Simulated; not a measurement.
# LiBiF6, a composed functional: a self-consistent calculation at fixed positions

Program: an electronic-structure code (development build), plane waves with its own PAW datasets. The cell is strained, with displaced atoms. It was generated, and needn't be a real material.

## Input

Lengths are in Å, energies in eV and positions fractional. Keys for the starting density, mixing and convergence are left out.

```yaml
crystal:
  lattice:
    - [5.003413, -0.023866, -0.010215]
    - [-2.522376, 4.400252, 0.046579]
    - [0.004585, -2.882441, 4.468307]
  atoms:
    - { symbol: Li, position: [0.505547, 0.014672, 0.509854] }
    - { symbol: Bi, position: [0.003448, 0.998313, 0.991355] }
    - { symbol: F, position: [0.411418, 0.235698, 0.261765] }
    - { symbol: F, position: [0.033036, 0.424462, 0.233696] }
    - { symbol: F, position: [0.8279, 0.848439, 0.248312] }
    - { symbol: F, position: [0.611483, 0.800541, 0.755813] }
    - { symbol: F, position: [0.968055, 0.586662, 0.771778] }
    - { symbol: F, position: [0.191352, 0.152995, 0.750693] }
kpoints:
  mp_grid: { grid: [4, 5, 4], shift: [0.5, 0.5, 0.0] }
magnetization:
  spin_polarized: false
scf:
  occupations: { method: gaussian, width: 0.1361 }
  lower_state_search: "off"
hamiltonian:
  pseudopotentials: { kind: paw }
  xc: { exchange: r2scan, correlation: pbe }
basis:
  ecutwfc: 500
```

## Result

- Free energy: -17471.6755 eV per cell, -2183.9594 eV per atom (its zero depends on the PAW datasets)
- Energy extrapolated to zero smearing: -17471.6755 eV per cell
- Valence electrons: 60
- k-points at the start of the run: 40
- Spin: not polarised

Electrons near each atom are the smooth valence density's integral over a sphere (radii in Å: Li 1.40, Bi 1.40, F 0.96). The spheres may overlap, only waves up to 11 Å⁻¹ are summed, and the values aren't ionic charges.

| Atom | Electrons |
|---|---|
| Li 1 | 2.44 |
| Bi 2 | 14.89 |
| F 3 | 6.83 |
| F 4 | 6.85 |
| F 5 | 6.85 |
| F 6 | 6.89 |
| F 7 | 6.92 |
| F 8 | 6.88 |

Long-wave Fourier components of the smooth valence density, as the integral over the cell of the density times exp(-iG·r), in electrons:

| h k l | d, Å | Re | Im |
|---|---|---|---|
| 0 0 1 | 4.495 | 9.72 | 0.61 |
| 1 -1 0 | 4.168 | 16.0 | -1.21 |
| 0 1 -1 | 4.149 | 14.7 | -1.10 |
| 1 0 0 | 4.129 | 15.2 | 0.22 |
| 0 1 0 | 3.710 | 10.0 | -0.05 |
| 1 -1 1 | 3.642 | 9.01 | 0.30 |
| 1 0 -1 | 3.633 | 11.2 | 0.01 |
| 1 -1 -1 | 2.685 | 8.41 | 0.24 |
| 1 0 1 | 2.668 | 11.2 | 0.30 |
| 0 1 -2 | 2.649 | 9.84 | -0.55 |
| 1 -2 1 | 2.536 | -5.64 | 0.32 |
| 1 1 -1 | 2.515 | -5.13 | 0.88 |
| 2 -1 0 | 2.502 | -4.16 | -0.50 |
| 0 1 1 | 2.317 | -2.76 | 2.43 |

This state isn't known to be the ground state.
